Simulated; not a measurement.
# NGeCa3C, r2SCAN: a self-consistent calculation at fixed positions

Program: an electronic-structure code (development build), plane waves with its own PAW datasets. The cell is a crystal's, with a point defect. It was generated, and needn't be a real material.

## Input

Lengths are in Å, energies in eV and positions fractional. Keys for the starting density, mixing and convergence are left out.

```yaml
crystal:
  lattice:
    - [4.794274, 0.007716, 0.011575]
    - [0.007716, 4.943404, 0.02526]
    - [0.011575, 0.02526, 4.93591]
  atoms:
    - { symbol: "N", position: [0.500768, 0.492197, 0.51385] }
    - { symbol: Ge, position: [0.008366, 0.994767, 0.985175] }
    - { symbol: Ca, position: [0.985503, 0.509314, 0.510496] }
    - { symbol: Ca, position: [0.516907, 0.994771, 0.46348] }
    - { symbol: Ca, position: [0.486925, 0.524225, 0.99521] }
    - { symbol: C, position: [0.078786, 0.471576, 0.911061] }
kpoints:
  mp_grid: { grid: [4, 4, 4], shift: [0.0, 0.0, 0.0] }
magnetization:
  spin_polarized: false
scf:
  occupations: { method: tetrahedron }
  lower_state_search: "off"
hamiltonian:
  pseudopotentials: { kind: paw }
  xc: r2scan
total_charge: 1
basis:
  ecutwfc: 500
```

## Result

- Free energy: -10410.6233 eV per cell, -1735.1039 eV per atom (its zero depends on the PAW datasets)
- Valence electrons: 52
- k-points at the start of the run: 36
- Spin: not polarised

Electrons near each atom are the smooth valence density's integral over a sphere (radii in Å: N 1.02, Ge 1.40, Ca 1.40, C 1.06). The spheres may overlap, only waves up to 11 Å⁻¹ are summed, and the values aren't ionic charges.

| Atom | Electrons |
|---|---|
| N 1 | 4.66 |
| Ge 2 | 12.58 |
| Ca 3 | 8.76 |
| Ca 4 | 8.37 |
| Ca 5 | 8.75 |
| C 6 | 3.48 |

Long-wave Fourier components of the smooth valence density, as its integral over the cell times exp(-iG·r), in electrons:

| h k l | d, Å | Re | Im |
|---|---|---|---|
| 0 1 0 | 4.943 | -3.75 | 1.42 |
| 0 0 1 | 4.936 | 2.76 | 2.34 |
| 1 0 0 | 4.794 | 2.68 | -1.34 |
| 0 1 1 | 3.511 | 6.30 | -2.37 |
| 0 1 -1 | 3.475 | 5.80 | 3.37 |
| 1 0 1 | 3.447 | 10.7 | 0.13 |
| 1 1 0 | 3.447 | 5.55 | 0.66 |
| 1 -1 0 | 3.436 | 5.92 | 2.00 |
| 1 0 -1 | 3.431 | 8.98 | -6.87 |
| 1 1 1 | 2.840 | 20.0 | 0.77 |
| 1 -1 -1 | 2.825 | 20.6 | 0.68 |
| 1 -1 1 | 2.815 | 19.7 | 3.08 |
| 1 1 -1 | 2.812 | 20.2 | -1.35 |
| 0 2 0 | 2.472 | 26.9 | -0.25 |

This state isn't known to be the ground state.
